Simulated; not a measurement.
# P2Na4Be, r2SCAN: a self-consistent calculation at fixed positions

Program: an electronic-structure code (development build), plane waves with its own PAW datasets. The cell is a known structure type with other elements put in, then strained and with its atoms displaced. It was generated, and needn't be a real material.

## Input

Lengths are in Å, energies in eV and positions fractional. Keys for the starting density, mixing and convergence are left out.

```yaml
crystal:
  lattice:
    - [4.772526, 0.037337, -0.00567]
    - [-2.353928, 3.961128, 0.03204]
    - [-0.030057, -2.602639, 7.097422]
  atoms:
    - { symbol: P, position: [0.06913, 0.156014, 0.264033] }
    - { symbol: P, position: [0.937481, 0.847024, 0.74663] }
    - { symbol: Na, position: [0.335546, 0.747934, 0.122406] }
    - { symbol: Na, position: [0.651712, 0.255603, 0.866644] }
    - { symbol: Na, position: [0.206936, 0.412793, 0.628306] }
    - { symbol: Na, position: [0.761535, 0.566186, 0.369879] }
    - { symbol: Be, position: [0.978153, 0.008835, 0.014977] }
kpoints:
  mp_grid: { grid: [5, 5, 3], shift: [0.5, 0.5, 0.0] }
magnetization:
  spin_polarized: false
scf:
  occupations: { method: fermi_dirac }
  lower_state_search: "off"
hamiltonian:
  pseudopotentials: { kind: paw }
  xc: r2scan
basis:
  ecutwfc: 500
```

## Result

- Free energy: -7568.7211 eV per cell, -1081.2459 eV per atom (its zero depends on the PAW datasets)
- Energy extrapolated to zero smearing: -7568.7211 eV per cell
- Valence electrons: 48
- k-points at the start of the run: 38
- Spin: not polarised

Electrons near each atom are the smooth valence density's integral over a sphere (radii in Å: P 1.39, Na 1.40, Be 1.31). The spheres may overlap, only waves up to 11 Å⁻¹ are summed, and the values aren't ionic charges.

| Atom | Electrons |
|---|---|
| P 1 | 4.78 |
| P 2 | 4.67 |
| Na 3 | 8.35 |
| Na 4 | 8.37 |
| Na 5 | 8.42 |
| Na 6 | 8.39 |
| Be 7 | 2.72 |

Long-wave Fourier components of the smooth valence density, as its integral over the cell times exp(-iG·r), in electrons:

| h k l | d, Å | Re | Im |
|---|---|---|---|
| 0 0 1 | 7.116 | 1.19 | 0.22 |
| 1 0 0 | 4.051 | 1.21 | -0.06 |
| 1 -1 0 | 3.999 | -1.38 | -0.32 |
| 0 1 -1 | 3.902 | -1.06 | 0.89 |
| 1 0 -1 | 3.838 | -5.78 | -0.86 |
| 1 -1 1 | 3.786 | -11.7 | -0.77 |
| 0 1 0 | 3.746 | -8.99 | -0.93 |
| 0 0 2 | 3.558 | -5.74 | 0.13 |
| 1 0 1 | 3.271 | -6.56 | -0.06 |
| 1 -1 -1 | 3.248 | -8.65 | 0.10 |
| 0 1 -2 | 3.168 | -8.63 | 1.43 |
| 1 0 -2 | 2.958 | 21.4 | 0.83 |
| 0 1 1 | 2.932 | 19.4 | 1.13 |
| 1 -1 2 | 2.930 | 17.6 | 1.68 |

This state isn't known to be the ground state.
